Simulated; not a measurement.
# GdPd3Ga, PBE: a self-consistent calculation at fixed positions

Program: an electronic-structure code (development build), plane waves with its own PAW datasets. The cell is a known structure type with other elements put in, at an estimated volume. It was generated, and needn't be a real material.

## Input

Lengths are in Å, energies in eV and positions fractional. Keys for the starting density, mixing and convergence are left out.

```yaml
crystal:
  lattice:
    - [4.362916, 0.0, 0.0]
    - [0.0, 4.362916, 0.0]
    - [0.0, 0.0, 4.362916]
  atoms:
    - { symbol: Gd, position: [0.0, 0.0, 0.0] }
    - { symbol: Pd, position: [0.0, 0.5, 0.5] }
    - { symbol: Pd, position: [0.5, 0.0, 0.5] }
    - { symbol: Pd, position: [0.5, 0.5, 0.0] }
    - { symbol: Ga, position: [0.5, 0.5, 0.5] }
kpoints:
  mp_grid: { grid: [4, 4, 4], shift: [0.5, 0.5, 0.5] }
magnetization:
  spin_polarized: false
scf:
  occupations: { method: fermi_dirac }
  lower_state_search: "off"
hamiltonian:
  pseudopotentials: { kind: paw }
  xc: pbe
basis:
  ecutwfc: 420
```

## Result

- Free energy: -34027.0028 eV per cell, -6805.4006 eV per atom (its zero depends on the PAW datasets)
- Energy extrapolated to zero smearing: -34026.5351 eV per cell
- Valence electrons: 85
- k-points at the start of the run: 4
- Spin: not polarised

Electrons near each atom are the smooth valence density's integral over a sphere (radii in Å: Gd 1.40, Pd 1.40, Ga 1.40). The spheres may overlap, only waves up to 11 Å⁻¹ are summed, and the values aren't ionic charges.

| Atom | Electrons |
|---|---|
| Gd 1 | 15.90 |
| Pd 2 | 17.72 |
| Pd 3 | 17.72 |
| Pd 4 | 17.72 |
| Ga 5 | 14.04 |

Long-wave Fourier components of the smooth valence density, as its integral over the cell times exp(-iG·r), in electrons:

| h k l | d, Å | Re | Im |
|---|---|---|---|
| 0 0 1 | 4.363 | -11.7 | 0.00 |
| 0 1 0 | 4.363 | -11.7 | 0.00 |
| 1 0 0 | 4.363 | -11.7 | 0.00 |
| 0 1 1 | 3.085 | 8.05 | 0.00 |
| 0 1 -1 | 3.085 | 8.05 | 0.00 |
| 1 0 1 | 3.085 | 8.05 | 0.00 |
| 1 0 -1 | 3.085 | 8.05 | 0.00 |
| 1 1 0 | 3.085 | 8.05 | 0.00 |
| 1 -1 0 | 3.085 | 8.05 | 0.00 |
| 1 1 1 | 2.519 | 30.5 | 0.00 |
| 1 1 -1 | 2.519 | 30.5 | 0.00 |
| 1 -1 1 | 2.519 | 30.5 | 0.00 |
| 1 -1 -1 | 2.519 | 30.5 | 0.00 |
| 0 0 2 | 2.182 | 40.0 | 0.00 |

This state isn't known to be the ground state.
